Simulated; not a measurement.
# BaMoP2F8, a composed functional: a self-consistent calculation at fixed positions

Program: an electronic-structure code (development build), plane waves with its own PAW datasets. The cell is disordered. It was generated, and needn't be a real material.

## Input

Lengths are in Å, energies in eV and positions fractional. Keys for the starting density, mixing and convergence are left out.

```yaml
crystal:
  lattice:
    - [5.727177, 0.563009, -0.994156]
    - [0.079161, 6.677528, 0.651395]
    - [-0.625083, 0.144034, 5.623308]
  atoms:
    - { symbol: Ba, position: [0.523162, 0.824329, 0.2983] }
    - { symbol: Mo, position: [0.760153, 0.302744, 0.071836] }
    - { symbol: P, position: [0.554584, 0.307205, 0.513182] }
    - { symbol: P, position: [0.304659, 0.561046, 0.743572] }
    - { symbol: F, position: [0.325017, 0.180749, 0.853041] }
    - { symbol: F, position: [0.943464, 0.700662, 0.792344] }
    - { symbol: F, position: [0.991307, 0.365428, 0.727979] }
    - { symbol: F, position: [0.794745, 0.949307, 0.898044] }
    - { symbol: F, position: [0.091848, 0.982181, 0.78358] }
    - { symbol: F, position: [0.988943, 0.516892, 0.409159] }
    - { symbol: F, position: [0.239104, 0.261306, 0.175815] }
    - { symbol: F, position: [0.118119, 0.554283, 0.124298] }
kpoints:
  mp_grid: { grid: [3, 3, 4], shift: [0.0, 0.0, 0.0] }
magnetization:
  spin_polarized: false
scf:
  occupations: { method: tetrahedron }
  lower_state_search: "off"
hamiltonian:
  pseudopotentials: { kind: paw }
  xc: { exchange: { slater: 0.21, b88: 0.79 }, correlation: pbe }
basis:
  ecutwfc: 420
```

## Result

- Free energy: -18767.5686 eV per cell, -1563.9640 eV per atom (its zero depends on the PAW datasets)
- Valence electrons: 90
- k-points at the start of the run: 19
- Spin: not polarised

Electrons near each atom are the smooth valence density's integral over a sphere (radii in Å: Ba 1.40, Mo 1.40, P 1.39, F 0.96). The spheres may overlap, only waves up to 11 Å⁻¹ are summed, and the values aren't ionic charges.

| Atom | Electrons |
|---|---|
| Ba 1 | 7.24 |
| Mo 2 | 11.79 |
| P 3 | 3.79 |
| P 4 | 3.70 |
| F 5 | 6.50 |
| F 6 | 6.52 |
| F 7 | 6.53 |
| F 8 | 6.52 |
| F 9 | 6.47 |
| F 10 | 6.55 |
| F 11 | 6.56 |
| F 12 | 6.53 |

Long-wave Fourier components of the smooth valence density, as its integral over the cell times exp(-iG·r), in electrons:

| h k l | d, Å | Re | Im |
|---|---|---|---|
| 0 1 0 | 6.604 | -9.51 | -12.4 |
| 1 0 0 | 5.567 | 18.3 | -0.83 |
| 0 0 1 | 5.378 | 17.9 | 6.92 |
| 1 0 -1 | 4.588 | 3.56 | -9.73 |
| 1 1 0 | 4.559 | -14.1 | 5.45 |
| 0 1 1 | 4.520 | 3.72 | 1.24 |
| 1 -1 0 | 4.008 | -8.32 | -1.18 |
| 0 1 -1 | 3.891 | 8.42 | -18.5 |
| 1 -1 -1 | 3.808 | -6.31 | -12.8 |
| 1 1 -1 | 3.729 | 8.12 | 1.72 |
| 1 0 1 | 3.407 | 3.15 | 13.2 |
| 0 2 0 | 3.302 | -3.35 | 6.79 |
| 1 1 1 | 3.271 | 0.40 | 9.74 |
| 0 2 1 | 3.027 | -4.75 | 4.97 |

This state isn't known to be the ground state.
